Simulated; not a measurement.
# I6C2H2, a composed functional: a self-consistent calculation at fixed positions

Program: an electronic-structure code (development build), plane waves with its own PAW datasets. The cell is a known structure type with other elements put in, at an estimated volume, with no exact symmetry. It was generated, and needn't be a real material.

## Input

Lengths are in Å, energies in eV and positions fractional. Keys for the starting density, mixing and convergence are left out.

```yaml
crystal:
  lattice:
    - [3.39726906, 5.79575426, -0.05982427]
    - [-3.54659403, 5.88196693, -0.05920232]
    - [-0.00068534, -0.07576328, 7.63857572]
  atoms:
    - { symbol: I, position: [0.352666, 0.686684, 0.99833] }
    - { symbol: I, position: [0.320875, 0.068429, 0.490033] }
    - { symbol: I, position: [0.94465, 0.361757, 0.020516] }
    - { symbol: I, position: [0.636686, 0.318699, 0.496876] }
    - { symbol: I, position: [0.699192, 0.947296, 0.013461] }
    - { symbol: I, position: [0.054166, 0.648433, 0.506281] }
    - { symbol: C, position: [0.679842, 0.66387, 0.079853] }
    - { symbol: C, position: [0.344789, 0.340888, 0.60127] }
    - { symbol: H, position: [0.687307, 0.637309, 0.258302] }
    - { symbol: H, position: [0.316234, 0.362883, 0.734583] }
kpoints:
  mp_grid: { grid: [3, 3, 3], shift: [0.0, 0.5, 0.0] }
magnetization:
  spin_polarized: false
scf:
  occupations: { method: fermi_dirac }
  lower_state_search: "off"
hamiltonian:
  pseudopotentials: { kind: paw }
  xc: { exchange: r2scan, correlation: pbesol }
basis:
  ecutwfc: 500
```

## Result

- Free energy: -45759.6770 eV per cell, -4575.9677 eV per atom (its zero depends on the PAW datasets)
- Energy extrapolated to zero smearing: -45759.6770 eV per cell
- Valence electrons: 112
- k-points at the start of the run: 14
- Spin: not polarised

Electrons near each atom are the smooth valence density's integral over a sphere (radii in Å: I 1.40, C 1.06, H 0.66). The spheres may overlap, only waves up to 11 Å⁻¹ are summed, and the values aren't ionic charges.

| Atom | Electrons |
|---|---|
| I 1 | 15.08 |
| I 2 | 15.14 |
| I 3 | 15.20 |
| I 4 | 15.18 |
| I 5 | 15.14 |
| I 6 | 15.10 |
| C 7 | 3.82 |
| C 8 | 4.05 |
| H 9 | 0.62 |
| H 10 | 0.95 |

Long-wave Fourier components of the smooth valence density, as its integral over the cell times exp(-iG·r), in electrons:

| h k l | d, Å | Re | Im |
|---|---|---|---|
| 0 0 1 | 7.637 | -0.06 | -3.37 |
| 0 1 0 | 6.034 | -7.52 | -0.46 |
| 1 0 0 | 5.902 | -5.68 | 0.40 |
| 1 1 0 | 5.837 | -5.14 | 3.28 |
| 0 1 -1 | 4.758 | -1.55 | 19.2 |
| 0 1 1 | 4.712 | 2.12 | 16.8 |
| 1 0 -1 | 4.694 | -3.21 | 18.1 |
| 1 1 -1 | 4.683 | 6.98 | -19.4 |
| 1 0 1 | 4.646 | 7.93 | 16.6 |
| 1 1 1 | 4.593 | -4.59 | -15.6 |
| 0 0 2 | 3.819 | 71.8 | -9.12 |
| 1 -1 0 | 3.471 | -23.2 | -1.51 |
| 1 2 0 | 3.431 | -29.4 | 3.54 |
| 2 1 0 | 3.358 | -20.2 | -0.25 |

This state isn't known to be the ground state.
